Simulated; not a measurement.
# Ag2Cd4Ga2S8, r2SCAN: a self-consistent calculation at fixed positions

Program: an electronic-structure code (development build), plane waves with its own PAW datasets. The cell matches entry 2205826 of the Crystallography Open Database, at 0.997 times its volume per atom.

## Input

Lengths are in Å, energies in eV and positions fractional. Keys for the starting density, mixing and convergence are left out.

```yaml
crystal:
  lattice:
    - [8.13008667, 0.0, 0.0]
    - [0.0, 6.93137459, 0.0]
    - [0.0, 0.0, 6.59376549]
  atoms:
    - { symbol: Ag, position: [0.0, 0.33896, 0.50805] }
    - { symbol: Ag, position: [0.5, 0.66104, 0.00805] }
    - { symbol: Cd, position: [0.25226, 0.82638, 0.51089] }
    - { symbol: Cd, position: [0.24774, 0.17362, 0.01089] }
    - { symbol: Cd, position: [0.74774, 0.82638, 0.51089] }
    - { symbol: Cd, position: [0.75226, 0.17362, 0.01089] }
    - { symbol: Ga, position: [0.5, 0.32571, 0.50781] }
    - { symbol: Ga, position: [0.0, 0.67429, 0.00781] }
    - { symbol: S, position: [0.26431, 0.1725, 0.3949] }
    - { symbol: S, position: [0.23569, 0.8275, 0.8949] }
    - { symbol: S, position: [0.73569, 0.1725, 0.3949] }
    - { symbol: S, position: [0.76431, 0.8275, 0.8949] }
    - { symbol: S, position: [0.0, 0.6778, 0.3619] }
    - { symbol: S, position: [0.5, 0.3222, 0.8619] }
    - { symbol: S, position: [0.5, 0.6394, 0.3949] }
    - { symbol: S, position: [0.0, 0.3606, 0.8949] }
kpoints:
  mp_grid: { grid: [3, 3, 3], shift: [0.5, 0.5, 0.0] }
magnetization:
  spin_polarized: false
scf:
  occupations: { method: fermi_dirac, width: 0.0372 }
  lower_state_search: "off"
hamiltonian:
  pseudopotentials: { kind: paw }
  xc: r2scan
total_charge: -2
basis:
  ecutwfc: 500
```

## Result

- Free energy: -63099.6470 eV per cell, -3943.7279 eV per atom (its zero depends on the PAW datasets)
- Energy extrapolated to zero smearing: -63099.6274 eV per cell
- Valence electrons: 194
- k-points at the start of the run: 8
- Spin: not polarised

Electrons near each atom are the smooth valence density's integral over a sphere (radii in Å: Ag 1.40, Cd 1.40, Ga 1.40, S 1.32). The spheres may overlap, only waves up to 11 Å⁻¹ are summed, and the values aren't ionic charges.

| Atom | Electrons |
|---|---|
| Ag 1 | 18.11 |
| Ag 2 | 18.11 |
| Cd 3 | 18.83 |
| Cd 4 | 18.83 |
| Cd 5 | 18.83 |
| Cd 6 | 18.83 |
| Ga 7 | 12.31 |
| Ga 8 | 12.31 |
| S 9 | 5.47 |
| S 10 | 5.47 |
| S 11 | 5.47 |
| S 12 | 5.47 |
| S 13 | 5.50 |
| S 14 | 5.50 |
| S 15 | 5.49 |
| S 16 | 5.49 |

Long-wave Fourier components of the smooth valence density, as its integral over the cell times exp(-iG·r), in electrons:

| h k l | d, Å | Re | Im |
|---|---|---|---|
| 0 1 0 | 6.931 | 2.92 | 0.00 |
| 1 1 0 | 5.275 | 0.00 | -6.13 |
| 1 -1 0 | 5.275 | 0.00 | 6.13 |
| 1 0 1 | 5.121 | -6.78 | 0.12 |
| 1 0 -1 | 5.121 | -6.78 | -0.12 |
| 0 1 1 | 4.777 | -1.12 | -11.0 |
| 0 1 -1 | 4.777 | 1.12 | -11.0 |
| 1 1 1 | 4.119 | 5.69 | -0.40 |
| 1 1 -1 | 4.119 | 5.69 | 0.40 |
| 1 -1 1 | 4.119 | 5.69 | -0.40 |
| 1 -1 -1 | 4.119 | 5.69 | 0.40 |
| 2 0 0 | 4.065 | -12.0 | 0.00 |
| 2 1 0 | 3.506 | -64.3 | 0.00 |
| 2 -1 0 | 3.506 | -64.3 | 0.00 |

This state isn't known to be the ground state.
